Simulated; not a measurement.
# O6Pb2TeMg, revPBE with spin-orbit coupling: a self-consistent calculation at fixed positions

Program: an electronic-structure code (development build), plane waves with its own PAW datasets. The cell matches entry 1008899 of the Crystallography Open Database, at 1.027 times its volume per atom.

## Input

Lengths are in Å, energies in eV and positions fractional. Keys for the starting density, mixing and convergence are left out.

```yaml
crystal:
  lattice:
    - [0.0, 4.027627, 4.027627]
    - [4.027627, 0.0, 4.027627]
    - [4.027627, 4.027627, 0.0]
  atoms:
    - { symbol: O, position: [0.7393, 0.2607, 0.2607] }
    - { symbol: O, position: [0.2607, 0.7393, 0.2607] }
    - { symbol: O, position: [0.2607, 0.7393, 0.7393] }
    - { symbol: O, position: [0.7393, 0.2607, 0.7393] }
    - { symbol: O, position: [0.2607, 0.2607, 0.7393] }
    - { symbol: O, position: [0.7393, 0.7393, 0.2607] }
    - { symbol: Pb, position: [0.25, 0.25, 0.25] }
    - { symbol: Pb, position: [0.75, 0.75, 0.75] }
    - { symbol: Te, position: [0.5, 0.5, 0.5] }
    - { symbol: Mg, position: [0.0, 0.0, 0.0] }
kpoints:
  mp_grid: { grid: [4, 4, 4], shift: [0.0, 0.0, 0.0] }
magnetization:
  noncollinear: true
  spin_orbit: true
scf:
  occupations: { method: fermi_dirac }
hamiltonian:
  pseudopotentials: { kind: paw_fr }
  xc: revpbe
basis:
  ecutwfc: 420
```

## Result

- Free energy: -36237.1897 eV per cell, -3623.7190 eV per atom (its zero depends on the PAW datasets)
- Energy extrapolated to zero smearing: -36237.1897 eV per cell
- Valence electrons: 90
- k-points at the start of the run: 8
- Spin: spinor wavefunctions, with every site's spin moment under 0.01 μB

Electrons near each atom are the smooth valence density's integral over a sphere (radii in Å: O 0.95, Pb 1.40, Te 1.40, Mg 1.40). The spheres may overlap, only waves up to 11 Å⁻¹ are summed, and the values aren't ionic charges.

| Atom | Electrons |
|---|---|
| O 1 | 5.73 |
| O 2 | 5.73 |
| O 3 | 5.73 |
| O 4 | 5.73 |
| O 5 | 5.73 |
| O 6 | 5.73 |
| Pb 7 | 11.76 |
| Pb 8 | 11.76 |
| Te 9 | 15.36 |
| Mg 10 | 9.43 |

Long-wave Fourier components of the smooth valence density, as its integral over the cell times exp(-iG·r), in electrons:

| h k l | d, Å | Re | Im |
|---|---|---|---|
| 0 0 1 | 4.651 | -5.99 | 0.00 |
| 0 1 0 | 4.651 | -5.99 | 0.00 |
| 1 0 0 | 4.651 | -5.99 | 0.00 |
| 1 1 1 | 4.651 | -5.99 | 0.00 |
| 0 1 1 | 4.028 | 10.6 | 0.00 |
| 1 0 1 | 4.028 | 10.6 | 0.00 |
| 1 1 0 | 4.028 | 10.6 | 0.00 |
| 0 1 -1 | 2.848 | 21.1 | 0.00 |
| 1 0 -1 | 2.848 | 21.1 | 0.00 |
| 1 1 2 | 2.848 | 21.1 | 0.00 |
| 1 -1 0 | 2.848 | 21.1 | 0.00 |
| 1 2 1 | 2.848 | 21.1 | 0.00 |
| 2 1 1 | 2.848 | 21.1 | 0.00 |
| 0 1 2 | 2.429 | -0.62 | 0.00 |

This state isn't known to be the ground state.
